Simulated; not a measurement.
# Pb4Au2, a composed functional: a self-consistent calculation at fixed positions

Program: an electronic-structure code (development build), plane waves with its own PAW datasets. The cell is strained, with displaced atoms. It was generated, and needn't be a real material.

## Input

Lengths are in Å, energies in eV and positions fractional. Keys for the starting density, mixing and convergence are left out.

```yaml
crystal:
  lattice:
    - [-0.007443, -0.056245, 5.45914]
    - [3.663655, -3.707951, 2.761173]
    - [3.648379, 3.685232, -2.770813]
  atoms:
    - { symbol: Pb, position: [0.658459, 0.500261, 0.81782] }
    - { symbol: Pb, position: [0.190113, 0.166463, 0.519067] }
    - { symbol: Pb, position: [0.353842, 0.49128, 0.219908] }
    - { symbol: Pb, position: [0.81955, 0.821582, 0.473287] }
    - { symbol: Au, position: [0.167612, 0.042043, 0.969915] }
    - { symbol: Au, position: [0.81313, 0.964174, 0.981222] }
kpoints:
  mp_grid: { grid: [3, 2, 2], shift: [0, 0, 0] }
magnetization:
  spin_polarized: false
scf:
  occupations: { method: fermi_dirac, width: 0.0165 }
hamiltonian:
  pseudopotentials: { kind: paw }
  xc:
    exchange: pbe
    correlation: pbe
    exx: { coeff: 0.436, omega: 0.331 }
basis:
  ecutwfc: 420
```

## Result

The hybrid ran on the mesh above. Its free energy and density were then corrected to a 4×4×4 mesh, by adding the change that a PBE run showed between the two meshes.

- Free energy: -73958.3241 eV per cell, -12326.3873 eV per atom (its zero depends on the PAW datasets)
- Valence electrons: 94
- k-points at the start of the run: 8
- Spin: not polarised

Electrons near each atom are the smooth valence density's integral over a sphere (radii in Å: Pb 1.40, Au 1.40). The spheres may overlap, only waves up to 11 Å⁻¹ are summed, and the values aren't ionic charges.

| Atom | Electrons |
|---|---|
| Pb 1 | 12.03 |
| Pb 2 | 11.99 |
| Pb 3 | 11.99 |
| Pb 4 | 11.99 |
| Au 5 | 18.26 |
| Au 6 | 18.24 |

Long-wave Fourier components of the smooth valence density, as its integral over the cell times exp(-iG·r), in electrons:

| h k l | d, Å | Re | Im |
|---|---|---|---|
| 0 1 0 | 5.195 | 19.3 | -0.80 |
| 0 0 1 | 5.163 | 16.5 | 3.58 |
| 1 1 -1 | 4.422 | 2.94 | -2.12 |
| 1 0 -1 | 4.380 | 13.8 | 0.41 |
| 1 1 0 | 4.368 | 4.83 | 0.03 |
| 1 0 0 | 4.337 | 9.55 | 1.01 |
| 0 1 -1 | 3.668 | 10.4 | -5.37 |
| 0 1 1 | 3.656 | 14.6 | 3.73 |
| 1 2 -1 | 2.837 | 21.6 | 1.71 |
| 1 1 -2 | 2.829 | -15.0 | -3.51 |
| 1 2 0 | 2.820 | -21.9 | -0.73 |
| 1 0 -2 | 2.816 | 29.9 | -0.18 |
| 1 -1 -1 | 2.804 | -8.20 | -0.16 |
| 1 -1 0 | 2.795 | 36.3 | -0.31 |

This state isn't known to be the ground state.
